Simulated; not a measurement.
# Zn6Nd2Ge3, r2SCAN: a self-consistent calculation at fixed positions

Program: an electronic-structure code (development build), plane waves with its own PAW datasets. The cell matches entry 1533558 of the Crystallography Open Database, at 0.989 times its volume per atom.

## Input

Lengths are in Å, energies in eV and positions fractional. Keys for the starting density, mixing and convergence are left out.

```yaml
crystal:
  lattice:
    - [7.609301, 0.0, 0.0]
    - [-3.80465, 6.589849, 0.0]
    - [0.0, 0.0, 4.06647]
  atoms:
    - { symbol: Zn, position: [0.1897, 0.0, 0.0] }
    - { symbol: Zn, position: [0.8103, 0.8103, 0.0] }
    - { symbol: Zn, position: [0.0, 0.1897, 0.0] }
    - { symbol: Nd, position: [0.3333, 0.6667, 0.0] }
    - { symbol: Nd, position: [0.6667, 0.3333, 0.0] }
    - { symbol: Ge, position: [0.3827, 0.0, 0.5] }
    - { symbol: Ge, position: [0.6173, 0.6173, 0.5] }
    - { symbol: Ge, position: [0.0, 0.3827, 0.5] }
    - { symbol: Zn, position: [0.7112, 0.0, 0.5] }
    - { symbol: Zn, position: [0.2888, 0.2888, 0.5] }
    - { symbol: Zn, position: [0.0, 0.7112, 0.5] }
kpoints:
  mp_grid: { grid: [3, 3, 5], shift: [0.0, 0.0, 0.5] }
magnetization:
  spin_polarized: false
scf:
  occupations: { method: gaussian, width: 0.043 }
  lower_state_search: standard
hamiltonian:
  pseudopotentials: { kind: paw }
  xc: r2scan
basis:
  ecutwfc: 500
```

## Result

- Free energy: -47552.3044 eV per cell, -4322.9368 eV per atom (its zero depends on the PAW datasets)
- Energy extrapolated to zero smearing: -47552.2829 eV per cell
- Valence electrons: 142
- k-points at the start of the run: 23 (the crystal's symmetry wasn't imposed)
- Spin: not polarised

Electrons near each atom are the smooth valence density's integral over a sphere (radii in Å: Zn 1.40, Nd 1.40, Ge 1.40). The spheres may overlap, only waves up to 11 Å⁻¹ are summed, and the values aren't ionic charges.

| Atom | Electrons |
|---|---|
| Zn 1 | 11.51 |
| Zn 2 | 11.51 |
| Zn 3 | 11.51 |
| Nd 4 | 11.54 |
| Nd 5 | 11.54 |
| Ge 6 | 13.24 |
| Ge 7 | 13.23 |
| Ge 8 | 13.24 |
| Zn 9 | 11.32 |
| Zn 10 | 11.32 |
| Zn 11 | 11.32 |

Long-wave Fourier components of the smooth valence density, as its integral over the cell times exp(-iG·r), in electrons:

| h k l | d, Å | Re | Im |
|---|---|---|---|
| 0 1 0 | 6.590 | 7.05 | 0.00 |
| 1 0 0 | 6.590 | 7.05 | 0.00 |
| 1 -1 0 | 6.590 | 7.03 | 0.00 |
| 0 0 1 | 4.066 | -15.9 | 0.00 |
| 1 1 0 | 3.805 | -11.1 | -13.9 |
| 1 -2 0 | 3.805 | -11.1 | -13.9 |
| 2 -1 0 | 3.805 | -11.1 | 13.9 |
| 0 1 1 | 3.461 | 8.59 | 0.00 |
| 0 1 -1 | 3.461 | 8.59 | 0.00 |
| 1 0 1 | 3.461 | 8.59 | 0.00 |
| 1 0 -1 | 3.461 | 8.59 | 0.00 |
| 1 -1 1 | 3.461 | 8.59 | 0.00 |
| 1 -1 -1 | 3.461 | 8.59 | 0.00 |
| 0 2 0 | 3.295 | -5.88 | 0.00 |

This state isn't known to be the ground state.
